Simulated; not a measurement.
# In2S2, PBE: a self-consistent calculation at fixed positions

Program: an electronic-structure code (development build), plane waves with its own PAW datasets. The cell is a known structure type with other elements put in, at an estimated volume. It was generated, and needn't be a real material.

## Input

Lengths are in Å, energies in eV and positions fractional. Keys for the starting density, mixing and convergence are left out.

```yaml
crystal:
  lattice:
    - [4.168694, 0.0, 0.0]
    - [-2.084347, 3.610199, 0.0]
    - [0.0, 0.0, 6.767347]
  atoms:
    - { symbol: In, position: [0.3333, 0.6667, 0.0] }
    - { symbol: In, position: [0.6666, 0.3333, 0.5] }
    - { symbol: S, position: [0.3333, 0.6667, 0.375] }
    - { symbol: S, position: [0.6666, 0.3333, 0.875] }
kpoints:
  mp_grid: { grid: [5, 5, 3], shift: [0.0, 0.0, 0.5] }
magnetization:
  spin_polarized: false
scf:
  occupations: { method: fermi_dirac }
  lower_state_search: "off"
hamiltonian:
  pseudopotentials: { kind: paw }
  xc: pbe
basis:
  ecutwfc: 420
```

## Result

- Free energy: -13000.2584 eV per cell, -3250.0646 eV per atom (its zero depends on the PAW datasets)
- Energy extrapolated to zero smearing: -13000.2024 eV per cell
- Valence electrons: 38
- k-points at the start of the run: 18
- Spin: not polarised

Electrons near each atom are the smooth valence density's integral over a sphere (radii in Å: In 1.40, S 1.32). The spheres may overlap, only waves up to 11 Å⁻¹ are summed, and the values aren't ionic charges.

| Atom | Electrons |
|---|---|
| In 1 | 11.52 |
| In 2 | 11.52 |
| S 3 | 5.38 |
| S 4 | 5.38 |

Long-wave Fourier components of the smooth valence density, as the integral over the cell of the density times exp(-iG·r), in electrons:

| h k l | d, Å | Re | Im |
|---|---|---|---|
| 0 1 0 | 3.610 | -12.1 | 0.00 |
| 1 0 0 | 3.610 | -12.1 | 0.00 |
| 1 -1 0 | 3.610 | -12.1 | 0.00 |
| 0 0 2 | 3.384 | 16.6 | 6.39 |
| 0 1 1 | 3.185 | 3.55 | 10.2 |
| 0 1 -1 | 3.185 | -3.55 | 10.2 |
| 1 0 1 | 3.185 | -3.55 | -10.2 |
| 1 0 -1 | 3.185 | 3.55 | -10.2 |
| 1 -1 1 | 3.185 | 3.55 | 10.2 |
| 1 -1 -1 | 3.185 | -3.55 | 10.2 |
| 0 1 2 | 2.469 | -6.26 | -1.71 |
| 0 1 -2 | 2.469 | -6.26 | 1.71 |
| 1 0 2 | 2.469 | -6.27 | -1.71 |
| 1 0 -2 | 2.469 | -6.27 | 1.71 |

This state isn't known to be the ground state.
